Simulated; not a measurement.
# Pt4Sr2Cd8, r2SCAN: a self-consistent calculation at fixed positions

Program: an electronic-structure code (development build), plane waves with its own PAW datasets. The cell is strained, with displaced atoms. It was generated, and needn't be a real material.

## Input

Lengths are in Å, energies in eV and positions fractional. Keys for the starting density, mixing and convergence are left out.

```yaml
crystal:
  lattice:
    - [8.393859, -0.00185, 0.033728]
    - [-0.00185, 8.396822, -0.05254]
    - [0.018356, -0.028594, 4.61851]
  atoms:
    - { symbol: Pt, position: [0.281071, 0.320443, 0.045002] }
    - { symbol: Pt, position: [0.225663, 0.785023, 0.530362] }
    - { symbol: Pt, position: [0.688782, 0.742106, 0.047813] }
    - { symbol: Pt, position: [0.768292, 0.235953, 0.467122] }
    - { symbol: Sr, position: [0.998205, 0.001475, 0.91488] }
    - { symbol: Sr, position: [0.506332, 0.51041, 0.453335] }
    - { symbol: Cd, position: [0.849812, 0.40538, 0.986883] }
    - { symbol: Cd, position: [0.062974, 0.363666, 0.558178] }
    - { symbol: Cd, position: [0.172808, 0.554392, 0.024487] }
    - { symbol: Cd, position: [0.948553, 0.64355, 0.527886] }
    - { symbol: Cd, position: [0.342086, 0.099788, 0.455935] }
    - { symbol: Cd, position: [0.584834, 0.151779, 0.997997] }
    - { symbol: Cd, position: [0.661173, 0.908427, 0.496813] }
    - { symbol: Cd, position: [0.426535, 0.813365, 0.00684] }
kpoints:
  mp_grid: { grid: [2, 2, 4], shift: [0.5, 0.0, 0.5] }
magnetization:
  spin_polarized: false
scf:
  occupations: { method: fermi_dirac }
  lower_state_search: "off"
hamiltonian:
  pseudopotentials: { kind: paw }
  xc: r2scan
basis:
  ecutwfc: 500
```

## Result

- Free energy: -123405.3753 eV per cell, -8814.6697 eV per atom (its zero depends on the PAW datasets)
- Energy extrapolated to zero smearing: -123405.2835 eV per cell
- Valence electrons: 252
- k-points at the start of the run: 8
- Spin: not polarised

Electrons near each atom are the smooth valence density's integral over a sphere (radii in Å: Pt 1.40, Sr 1.40, Cd 1.40). The spheres may overlap, only waves up to 11 Å⁻¹ are summed, and the values aren't ionic charges.

| Atom | Electrons |
|---|---|
| Pt 1 | 17.28 |
| Pt 2 | 16.97 |
| Pt 3 | 17.18 |
| Pt 4 | 16.98 |
| Sr 5 | 7.96 |
| Sr 6 | 8.02 |
| Cd 7 | 18.82 |
| Cd 8 | 18.91 |
| Cd 9 | 19.26 |
| Cd 10 | 18.84 |
| Cd 11 | 18.73 |
| Cd 12 | 18.74 |
| Cd 13 | 18.85 |
| Cd 14 | 19.05 |

Long-wave Fourier components of the smooth valence density, as its integral over the cell times exp(-iG·r), in electrons:

| h k l | d, Å | Re | Im |
|---|---|---|---|
| 0 1 0 | 8.396 | -11.0 | -0.74 |
| 1 0 0 | 8.394 | -3.43 | -1.69 |
| 1 -1 0 | 5.937 | -54.5 | 17.3 |
| 1 1 0 | 5.935 | -47.1 | 3.29 |
| 0 0 1 | 4.618 | 0.36 | -4.83 |
| 0 2 0 | 4.198 | -28.9 | 12.7 |
| 2 0 0 | 4.197 | -23.1 | -6.47 |
| 0 1 -1 | 4.068 | -15.5 | -0.66 |
| 1 0 1 | 4.060 | -23.1 | 16.8 |
| 1 0 -1 | 4.033 | -22.5 | -18.7 |
| 0 1 1 | 4.025 | -20.4 | -2.75 |
| 1 -2 0 | 3.755 | 17.1 | -14.1 |
| 2 -1 0 | 3.755 | -14.5 | -9.70 |
| 1 2 0 | 3.754 | 12.4 | -0.72 |

This state isn't known to be the ground state.
